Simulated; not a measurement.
# Hf, a composed functional: a self-consistent calculation at fixed positions

Program: an electronic-structure code (development build), plane waves with its own PAW datasets. The system is an isolated atom, molecule or cluster in a periodic box.

## Input

Lengths are in Å, energies in eV and positions fractional. Keys for the starting density, mixing and convergence are left out.

```yaml
crystal:
  lattice:
    - [9.493932, 0.0, 0.0]
    - [0.0, 9.710871, 0.0]
    - [0.0, 0.0, 9.258172]
  atoms:
    - { symbol: Hf, position: [0.5, 0.5, 0.5], spin: 2.0 }
kpoints:
  mp_grid: { grid: [1, 1, 1], shift: [0.0, 0.0, 0.0] }
magnetization:
  spin_polarized: true
scf:
  occupations: { method: fermi_dirac }
hamiltonian:
  pseudopotentials: { kind: paw }
  xc: { exchange: r2scan, correlation: pbe }
basis:
  ecutwfc: 500
```

## Result

- Free energy: -15724.1923 eV per cell, -15724.1923 eV per atom (its zero depends on the PAW datasets)
- Energy extrapolated to zero smearing: -15724.1919 eV per cell
- Valence electrons: 26
- k-points at the start of the run: 1
- Spin: collinear
- Total spin moment of the cell: about 2.0 μB

Electrons near each atom are the smooth valence density's integral over a sphere (radii in Å: Hf 1.40). The spheres may overlap, only waves up to 11 Å⁻¹ are summed, and the values aren't ionic charges. The spin moments are the program's own, from other spheres that don't overlap.

| Atom | Electrons | Spin moment, μB |
|---|---|---|
| Hf 1 | 23.68 | 2.00 |

Long-wave Fourier components of the smooth valence density, as its integral over the cell times exp(-iG·r), in electrons:

| h k l | d, Å | Re | Im |
|---|---|---|---|
| 0 1 0 | 9.711 | -24.7 | 0.00 |
| 1 0 0 | 9.494 | -24.6 | 0.00 |
| 0 0 1 | 9.258 | -24.6 | 0.00 |
| 1 1 0 | 6.789 | 23.5 | 0.00 |
| 1 -1 0 | 6.789 | 23.5 | 0.00 |
| 0 1 1 | 6.701 | 23.4 | 0.00 |
| 0 1 -1 | 6.701 | 23.4 | 0.00 |
| 1 0 1 | 6.628 | 23.4 | 0.00 |
| 1 0 -1 | 6.628 | 23.4 | 0.00 |
| 1 1 1 | 5.475 | -22.4 | 0.00 |
| 1 1 -1 | 5.475 | -22.4 | 0.00 |
| 1 -1 1 | 5.475 | -22.4 | 0.00 |
| 1 -1 -1 | 5.475 | -22.4 | 0.00 |
| 0 2 0 | 4.855 | 21.7 | 0.00 |

This state isn't known to be the ground state.
